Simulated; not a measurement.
# PdSr3F8, PBEsol: a self-consistent calculation at fixed positions

Program: an electronic-structure code (development build), plane waves with its own PAW datasets. The cell is a known structure type with other elements put in, then strained and with its atoms displaced. It was generated, and needn't be a real material.

## Input

Lengths are in Å, energies in eV and positions fractional. Keys for the starting density, mixing and convergence are left out.

```yaml
crystal:
  lattice:
    - [0.010746, 5.672812, -0.012061]
    - [5.705298, 0.010746, 0.020305]
    - [2.837746, 2.853822, -5.675077]
  atoms:
    - { symbol: Pd, position: [0.011016, 0.956089, 0.991725] }
    - { symbol: Sr, position: [0.737991, 0.262382, 0.460274] }
    - { symbol: Sr, position: [0.255853, 0.728565, 0.509142] }
    - { symbol: F, position: [0.347601, 0.359251, 0.764601] }
    - { symbol: F, position: [0.325912, 0.909449, 0.752203] }
    - { symbol: F, position: [0.861084, 0.845771, 0.8083] }
    - { symbol: F, position: [0.906587, 0.387059, 0.78076] }
    - { symbol: F, position: [0.711159, 0.121252, 0.184102] }
    - { symbol: F, position: [0.630608, 0.666382, 0.219055] }
    - { symbol: F, position: [0.081338, 0.597756, 0.224364] }
    - { symbol: F, position: [0.170831, 0.087174, 0.181938] }
    - { symbol: Sr, position: [0.566902, 0.46118, 0.967967] }
kpoints:
  mp_grid: { grid: [4, 4, 3], shift: [0.0, 0.5, 0.5] }
magnetization:
  spin_polarized: false
scf:
  occupations: { method: fermi_dirac }
  lower_state_search: "off"
hamiltonian:
  pseudopotentials: { kind: paw }
  xc: pbesol
basis:
  ecutwfc: 420
```

## Result

- Free energy: -23798.6682 eV per cell, -1983.2223 eV per atom (its zero depends on the PAW datasets)
- Energy extrapolated to zero smearing: -23798.5413 eV per cell
- Valence electrons: 104
- k-points at the start of the run: 24
- Spin: not polarised

Electrons near each atom are the smooth valence density's integral over a sphere (radii in Å: Pd 1.40, Sr 1.40, F 0.96). The spheres may overlap, only waves up to 11 Å⁻¹ are summed, and the values aren't ionic charges.

| Atom | Electrons |
|---|---|
| Pd 1 | 17.18 |
| Sr 2 | 8.08 |
| Sr 3 | 8.12 |
| F 4 | 6.71 |
| F 5 | 6.72 |
| F 6 | 6.71 |
| F 7 | 6.79 |
| F 8 | 6.72 |
| F 9 | 6.72 |
| F 10 | 6.71 |
| F 11 | 6.67 |
| Sr 12 | 8.37 |

Long-wave Fourier components of the smooth valence density, as its integral over the cell times exp(-iG·r), in electrons:

| h k l | d, Å | Re | Im |
|---|---|---|---|
| 0 0 1 | 5.679 | 20.4 | 1.63 |
| 0 1 0 | 5.113 | 7.64 | 3.43 |
| 1 0 1 | 5.084 | 18.9 | 4.02 |
| 0 1 1 | 5.084 | 12.7 | -0.18 |
| 1 0 0 | 5.066 | 13.3 | 1.44 |
| 1 1 1 | 4.030 | 5.97 | 0.30 |
| 1 -1 0 | 4.015 | 6.46 | -9.88 |
| 1 -1 1 | 3.291 | 31.2 | -4.28 |
| 1 1 0 | 3.290 | 21.8 | 0.85 |
| 1 1 2 | 3.284 | 28.8 | 6.82 |
| 1 -1 -1 | 3.266 | 23.5 | -10.2 |
| 0 1 -1 | 3.165 | 9.10 | 2.37 |
| 1 0 2 | 3.155 | -1.99 | 3.97 |
| 0 1 2 | 3.144 | 7.25 | -4.06 |

This state isn't known to be the ground state.
